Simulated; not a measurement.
# Lu2La2Cu2S6, a composed functional +U: a self-consistent calculation at fixed positions

Program: an electronic-structure code (development build), plane waves with its own PAW datasets. The cell is a known structure type with other elements put in, at an estimated volume. It was generated, and needn't be a real material.

## Input

Lengths are in Å, energies in eV and positions fractional. Keys for the starting density, mixing and convergence are left out.

```yaml
crystal:
  lattice:
    - [3.883298, 0.0, 0.0]
    - [1.941649, -6.42927, 0.0]
    - [0.0, 0.0, -9.949522]
  atoms:
    - { symbol: Lu, position: [0.0, 0.0, 0.0] }
    - { symbol: Lu, position: [0.0, 0.0, 0.5] }
    - { symbol: La, position: [0.74784, 0.50432, 0.75] }
    - { symbol: La, position: [0.25216, 0.49568, 0.25] }
    - { symbol: Cu, position: [0.47066, 0.05868, 0.75] }
    - { symbol: Cu, position: [0.52934, 0.94132, 0.25] }
    - { symbol: S, position: [0.36458, 0.27084, 0.9363] }
    - { symbol: S, position: [0.63542, 0.72916, 0.4363] }
    - { symbol: S, position: [0.63542, 0.72916, 0.0637] }
    - { symbol: S, position: [0.36458, 0.27084, 0.5637] }
    - { symbol: S, position: [0.0758, 0.8484, 0.75] }
    - { symbol: S, position: [0.9242, 0.1516, 0.25] }
kpoints:
  mp_grid: { grid: [5, 3, 2], shift: [0.0, 0.0, 0.5] }
magnetization:
  spin_polarized: false
scf:
  occupations: { method: fermi_dirac }
  lower_state_search: "off"
hamiltonian:
  pseudopotentials: { kind: paw }
  xc: { exchange: { rpw86: 0.83, b88: 0.17 }, correlation: pbe }
  hubbard:
    projectors: all-electron-ortho-atomic
    sites: [{ species: Cu, l: d, u: 2.04, j: 0.58 }]
basis:
  ecutwfc: 420
```

## Result

- Free energy: -61001.9842 eV per cell, -5083.4987 eV per atom (its zero depends on the PAW datasets)
- Energy extrapolated to zero smearing: -61001.9016 eV per cell
- Valence electrons: 146
- k-points at the start of the run: 8
- Spin: not polarised

Electrons near each atom are the smooth valence density's integral over a sphere (radii in Å: Lu 1.40, La 1.40, Cu 1.40, S 1.32). The spheres may overlap, only waves up to 11 Å⁻¹ are summed, and the values aren't ionic charges.

| Atom | Electrons |
|---|---|
| Lu 1 | 23.00 |
| Lu 2 | 23.00 |
| La 3 | 8.17 |
| La 4 | 8.17 |
| Cu 5 | 18.85 |
| Cu 6 | 18.85 |
| S 7 | 5.47 |
| S 8 | 5.47 |
| S 9 | 5.47 |
| S 10 | 5.47 |
| S 11 | 5.57 |
| S 12 | 5.57 |

Eigenvalues of the Hubbard occupation matrices (for one spin):

- Cu 5 3d: 0.97 0.98 0.98 0.98 0.98
- Cu 6 3d: 0.97 0.98 0.98 0.98 0.98

Long-wave Fourier components of the smooth valence density, as its integral over the cell times exp(-iG·r), in electrons:

| h k l | d, Å | Re | Im |
|---|---|---|---|
| 0 1 0 | 6.429 | 64.5 | 0.00 |
| 0 1 1 | 5.400 | 11.8 | 0.00 |
| 0 1 -1 | 5.400 | -11.8 | 0.00 |
| 0 0 2 | 4.975 | -2.49 | 0.00 |
| 0 1 2 | 3.934 | 15.1 | 0.00 |
| 0 1 -2 | 3.934 | 15.1 | 0.00 |
| 1 0 0 | 3.717 | 3.89 | 0.00 |
| 1 1 0 | 3.717 | 3.89 | 0.00 |
| 1 0 1 | 3.482 | 2.78 | 0.00 |
| 1 0 -1 | 3.482 | -2.78 | 0.00 |
| 1 1 1 | 3.482 | -2.78 | 0.00 |
| 1 1 -1 | 3.482 | 2.78 | 0.00 |
| 0 2 0 | 3.215 | 53.3 | 0.00 |
| 0 2 1 | 3.059 | 13.8 | 0.00 |

This state isn't known to be the ground state.
